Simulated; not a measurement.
# TlAg2PS4, r2SCAN: a self-consistent calculation at fixed positions

Program: an electronic-structure code (development build), plane waves with its own PAW datasets. The cell is a known structure type with other elements put in, at an estimated volume, with no exact symmetry. It was generated, and needn't be a real material.

## Input

Lengths are in Å, energies in eV and positions fractional. Keys for the starting density, mixing and convergence are left out.

```yaml
crystal:
  lattice:
    - [-3.19306211, 3.2284752, 4.07278211]
    - [3.14396932, -3.12627668, 3.94968061]
    - [3.3221244, 3.25533797, -3.98962612]
  atoms:
    - { symbol: Tl, position: [0.506475, 0.507295, 0.011225] }
    - { symbol: Ag, position: [0.75175, 0.26394, 0.499565] }
    - { symbol: Ag, position: [0.245212, 0.74491, 0.494674] }
    - { symbol: P, position: [0.007179, 0.004305, 0.002154] }
    - { symbol: S, position: [0.324942, 0.319852, 0.360962] }
    - { symbol: S, position: [0.679746, 0.03499, 0.997055] }
    - { symbol: S, position: [0.967259, 0.956418, 0.64553] }
    - { symbol: S, position: [0.049538, 0.670706, 0.002001] }
kpoints:
  mp_grid: { grid: [4, 4, 4], shift: [0.5, 0.5, 0.5] }
magnetization:
  spin_polarized: false
scf:
  occupations: { method: fermi_dirac, width: 0.036 }
  lower_state_search: "off"
hamiltonian:
  pseudopotentials: { kind: paw }
  xc: r2scan
basis:
  ecutwfc: 500
```

## Result

- Free energy: -31051.4394 eV per cell, -3881.4299 eV per atom (its zero depends on the PAW datasets)
- Energy extrapolated to zero smearing: -31051.4394 eV per cell
- Valence electrons: 80
- k-points at the start of the run: 32
- Spin: not polarised

Electrons near each atom are the smooth valence density's integral over a sphere (radii in Å: Tl 1.40, Ag 1.40, P 1.39, S 1.32). The spheres may overlap, only waves up to 11 Å⁻¹ are summed, and the values aren't ionic charges.

| Atom | Electrons |
|---|---|
| Tl 1 | 11.19 |
| Ag 2 | 18.07 |
| Ag 3 | 18.10 |
| P 4 | 5.84 |
| S 5 | 5.60 |
| S 6 | 5.55 |
| S 7 | 5.61 |
| S 8 | 5.57 |

Long-wave Fourier components of the smooth valence density, as its integral over the cell times exp(-iG·r), in electrons:

| h k l | d, Å | Re | Im |
|---|---|---|---|
| 1 0 0 | 5.105 | -1.36 | -0.12 |
| 1 0 -1 | 5.064 | -2.05 | -0.66 |
| 0 1 0 | 5.000 | -4.04 | 0.55 |
| 0 1 -1 | 4.977 | -0.51 | -0.51 |
| 0 0 1 | 4.670 | -15.6 | -1.15 |
| 1 -1 0 | 4.486 | -15.9 | -1.18 |
| 1 1 -1 | 4.010 | -21.1 | 0.79 |
| 1 -1 1 | 3.239 | 28.4 | 1.47 |
| 1 -1 -1 | 3.231 | 28.3 | 1.45 |
| 1 1 0 | 3.056 | 33.9 | 7.52 |
| 2 0 -1 | 3.031 | 33.2 | -8.92 |
| 1 1 -2 | 3.028 | 33.5 | 7.35 |
| 0 2 -1 | 2.950 | 33.3 | -10.4 |
| 1 0 1 | 2.779 | -7.35 | 5.64 |

This state isn't known to be the ground state.
